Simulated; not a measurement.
# BeCrF5, PBE with spin-orbit coupling: a self-consistent calculation at fixed positions

Program: an electronic-structure code (development build), plane waves with its own PAW datasets. The cell is a crystal's, with a point defect. It was generated, and needn't be a real material.

## Input

Lengths are in Å, energies in eV and positions fractional. Keys for the starting density, mixing and convergence are left out.

```yaml
crystal:
  lattice:
    - [0.013447, 5.371402, 0.061014]
    - [5.494036, 0.013447, 0.041152]
    - [2.722347, 2.645878, -4.104818]
  atoms:
    - { symbol: Be, position: [0.007732, 0.00661, 0.997513] }
    - { symbol: Cr, position: [0.496834, 0.500543, 0.011403], spin: 3, spin_axis: [0.0025, 0.99993, 0.01136] }
    - { symbol: F, position: [0.2446, 0.762404, 0.000328] }
    - { symbol: F, position: [0.778076, 0.773284, 0.99041] }
    - { symbol: F, position: [0.744825, 0.234718, 0.00655] }
    - { symbol: F, position: [0.194708, 0.227828, 0.57151] }
    - { symbol: F, position: [0.794559, 0.77234, 0.445417] }
kpoints:
  mp_grid: { grid: [4, 4, 4], shift: [0.0, 0.0, 0.5] }
magnetization:
  noncollinear: true
  spin_orbit: true
scf:
  occupations: { method: fermi_dirac }
hamiltonian:
  pseudopotentials: { kind: paw_fr }
  xc: pbe
basis:
  ecutwfc: 420
```

## Result

- Free energy: -7513.8030 eV per cell, -1073.4004 eV per atom (its zero depends on the PAW datasets)
- Energy extrapolated to zero smearing: -7513.7801 eV per cell
- Valence electrons: 51
- k-points at the start of the run: 64
- Spin: spinor wavefunctions
- Total spin moment of the cell: about (0.0, 3.0, 0.0) μB

Electrons near each atom are the smooth valence density's integral over a sphere (radii in Å: Be 1.31, Cr 1.40, F 0.96). The spheres may overlap, only waves up to 11 Å⁻¹ are summed, and the values aren't ionic charges. The spin moments are the program's own, under a smooth weight round each atom that overlaps its neighbours', so an atom can show some of a neighbour's spin and they needn't add up to the total.

| Atom | Electrons | Spin moment (x, y, z), μB |
|---|---|---|
| Be 1 | 2.32 | 0.00, -0.01, 0.00 |
| Cr 2 | 12.82 | 0.01, 2.69, 0.03 |
| F 3 | 6.68 | 0.00, 0.15, 0.00 |
| F 4 | 6.66 | 0.00, 0.07, 0.00 |
| F 5 | 6.67 | 0.00, 0.14, 0.00 |
| F 6 | 6.65 | 0.00, 0.00, 0.00 |
| F 7 | 6.63 | 0.00, -0.01, 0.00 |

Long-wave Fourier components of the smooth valence density, as its integral over the cell times exp(-iG·r), in electrons:

| h k l | d, Å | Re | Im |
|---|---|---|---|
| 0 1 0 | 4.614 | -6.43 | 6.54 |
| 1 0 0 | 4.557 | -5.17 | 6.35 |
| 0 1 1 | 4.551 | -5.56 | 7.14 |
| 1 0 1 | 4.465 | -8.14 | 7.00 |
| 0 0 1 | 4.155 | 18.2 | -0.02 |
| 1 1 1 | 3.849 | 29.5 | 0.94 |
| 1 -1 0 | 3.831 | 16.7 | 0.16 |
| 1 1 0 | 2.862 | 5.19 | 1.94 |
| 1 -1 -1 | 2.824 | -5.26 | -0.93 |
| 1 -1 1 | 2.809 | -6.62 | -0.10 |
| 1 1 2 | 2.787 | 4.46 | 0.65 |
| 0 2 1 | 2.747 | 3.87 | -0.04 |
| 2 0 1 | 2.685 | 3.62 | 0.85 |
| 0 1 -1 | 2.488 | -11.0 | 4.02 |

This state isn't known to be the ground state.
